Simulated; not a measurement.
# VSe2Na, a composed functional: a self-consistent calculation at fixed positions

Program: an electronic-structure code (development build), plane waves with its own PAW datasets. The cell is a known structure type with other elements put in, at an estimated volume. It was generated, and needn't be a real material.

## Input

Lengths are in Å, energies in eV and positions fractional. Keys for the starting density, mixing and convergence are left out.

```yaml
crystal:
  lattice:
    - [1.764413, 3.056051, 0.0]
    - [-1.764413, 3.056051, 0.0]
    - [0.0, -2.037364, 7.389514]
  atoms:
    - { symbol: V, position: [0.0, 0.0, 0.0] }
    - { symbol: Se, position: [0.61, 0.61, 0.83] }
    - { symbol: Na, position: [0.83, 0.83, 0.49] }
    - { symbol: Se, position: [0.4, 0.4, 0.2] }
kpoints:
  mp_grid: { grid: [6, 6, 3], shift: [0.5, 0.5, 0.0] }
magnetization:
  spin_polarized: false
scf:
  occupations: { method: fermi_dirac }
  lower_state_search: "off"
hamiltonian:
  pseudopotentials: { kind: paw }
  xc: { exchange: slater, correlation: pbe }
basis:
  ecutwfc: 420
```

## Result

- Free energy: -14984.7237 eV per cell, -3746.1809 eV per atom (its zero depends on the PAW datasets)
- Energy extrapolated to zero smearing: -14984.6718 eV per cell
- Valence electrons: 54
- k-points at the start of the run: 33
- Spin: not polarised

Electrons near each atom are the smooth valence density's integral over a sphere (radii in Å: V 1.40, Se 1.40, Na 1.40). The spheres may overlap, only waves up to 11 Å⁻¹ are summed, and the values aren't ionic charges.

| Atom | Electrons |
|---|---|
| V 1 | 12.49 |
| Se 2 | 15.23 |
| Na 3 | 8.28 |
| Se 4 | 15.11 |

Long-wave Fourier components of the smooth valence density, as the integral over the cell of the density times exp(-iG·r), in electrons:

| h k l | d, Å | Re | Im |
|---|---|---|---|
| 0 0 1 | 7.389 | 15.4 | -1.65 |
| 0 0 2 | 3.695 | -0.01 | 4.06 |
| 1 0 0 | 3.027 | -5.71 | 6.41 |
| 0 1 0 | 3.027 | -5.71 | 6.41 |
| 1 1 -1 | 3.027 | -5.71 | -6.41 |
| 0 1 -1 | 2.946 | 10.0 | -5.24 |
| 1 0 -1 | 2.946 | 10.0 | -5.24 |
| 1 1 0 | 2.946 | 10.0 | 5.24 |
| 0 1 1 | 2.676 | -12.5 | -3.51 |
| 1 0 1 | 2.676 | -12.5 | -3.51 |
| 1 1 -2 | 2.676 | -12.5 | 3.51 |
| 1 0 -2 | 2.516 | 29.3 | 7.92 |
| 1 1 1 | 2.516 | 29.3 | -7.92 |
| 0 1 -2 | 2.516 | 29.3 | 7.92 |

This state isn't known to be the ground state.
